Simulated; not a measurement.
# Ho4Pb2Cu4, PBE: a self-consistent calculation at fixed positions

Program: an electronic-structure code (development build), plane waves with its own PAW datasets. The cell is a known structure type with other elements put in, then strained and with its atoms displaced. It was generated, and needn't be a real material.

## Input

Lengths are in Å, energies in eV and positions fractional. Keys for the starting density, mixing and convergence are left out.

```yaml
crystal:
  lattice:
    - [7.359444, -0.041434, 0.046469]
    - [-0.041434, 7.165263, -0.109766]
    - [0.02183, -0.051565, 3.655012]
  atoms:
    - { symbol: Ho, position: [0.140002, 0.656035, 0.533737] }
    - { symbol: Ho, position: [0.340258, 0.167949, 0.429843] }
    - { symbol: Ho, position: [0.842455, 0.313297, 0.475658] }
    - { symbol: Ho, position: [0.644181, 0.870578, 0.457662] }
    - { symbol: Pb, position: [0.978645, 0.010114, 0.062127] }
    - { symbol: Pb, position: [0.481887, 0.502852, 0.988698] }
    - { symbol: Cu, position: [0.360863, 0.869997, 0.993445] }
    - { symbol: Cu, position: [0.086924, 0.358471, 0.03251] }
    - { symbol: Cu, position: [0.650416, 0.142832, 0.038063] }
    - { symbol: Cu, position: [0.859471, 0.623489, 0.041414] }
kpoints:
  mp_grid: { grid: [3, 3, 5], shift: [0.5, 0.5, 0.0] }
magnetization:
  spin_polarized: false
scf:
  occupations: { method: fermi_dirac }
  lower_state_search: "off"
hamiltonian:
  pseudopotentials: { kind: paw }
  xc: pbe
basis:
  ecutwfc: 420
```

## Result

- Free energy: -95581.5951 eV per cell, -9558.1595 eV per atom (its zero depends on the PAW datasets)
- Energy extrapolated to zero smearing: -95580.2994 eV per cell
- Valence electrons: 188
- k-points at the start of the run: 23
- Spin: not polarised

Electrons near each atom are the smooth valence density's integral over a sphere (radii in Å: Ho 1.40, Pb 1.40, Cu 1.40). The spheres may overlap, only waves up to 11 Å⁻¹ are summed, and the values aren't ionic charges.

| Atom | Electrons |
|---|---|
| Ho 1 | 19.07 |
| Ho 2 | 19.14 |
| Ho 3 | 19.33 |
| Ho 4 | 19.16 |
| Pb 5 | 12.33 |
| Pb 6 | 12.16 |
| Cu 7 | 18.65 |
| Cu 8 | 18.88 |
| Cu 9 | 18.93 |
| Cu 10 | 18.65 |

Long-wave Fourier components of the smooth valence density, as its integral over the cell times exp(-iG·r), in electrons:

| h k l | d, Å | Re | Im |
|---|---|---|---|
| 1 0 0 | 7.359 | 5.33 | 5.81 |
| 0 1 0 | 7.163 | 3.85 | -7.39 |
| 1 -1 0 | 5.162 | -37.5 | 6.70 |
| 1 1 0 | 5.104 | -25.0 | -1.51 |
| 2 0 0 | 3.679 | -5.05 | 4.53 |
| 0 0 1 | 3.654 | 20.3 | -22.9 |
| 0 2 0 | 3.581 | -14.7 | -2.46 |
| 0 1 -1 | 3.294 | 6.83 | 7.95 |
| 1 0 1 | 3.288 | 9.11 | 2.26 |
| 2 -1 0 | 3.288 | -11.5 | -0.78 |
| 2 1 0 | 3.258 | -6.30 | -1.26 |
| 1 0 -1 | 3.257 | -5.45 | 3.71 |
| 1 -2 0 | 3.234 | -7.15 | 5.14 |
| 0 1 1 | 3.217 | -13.7 | -6.54 |

This state isn't known to be the ground state.
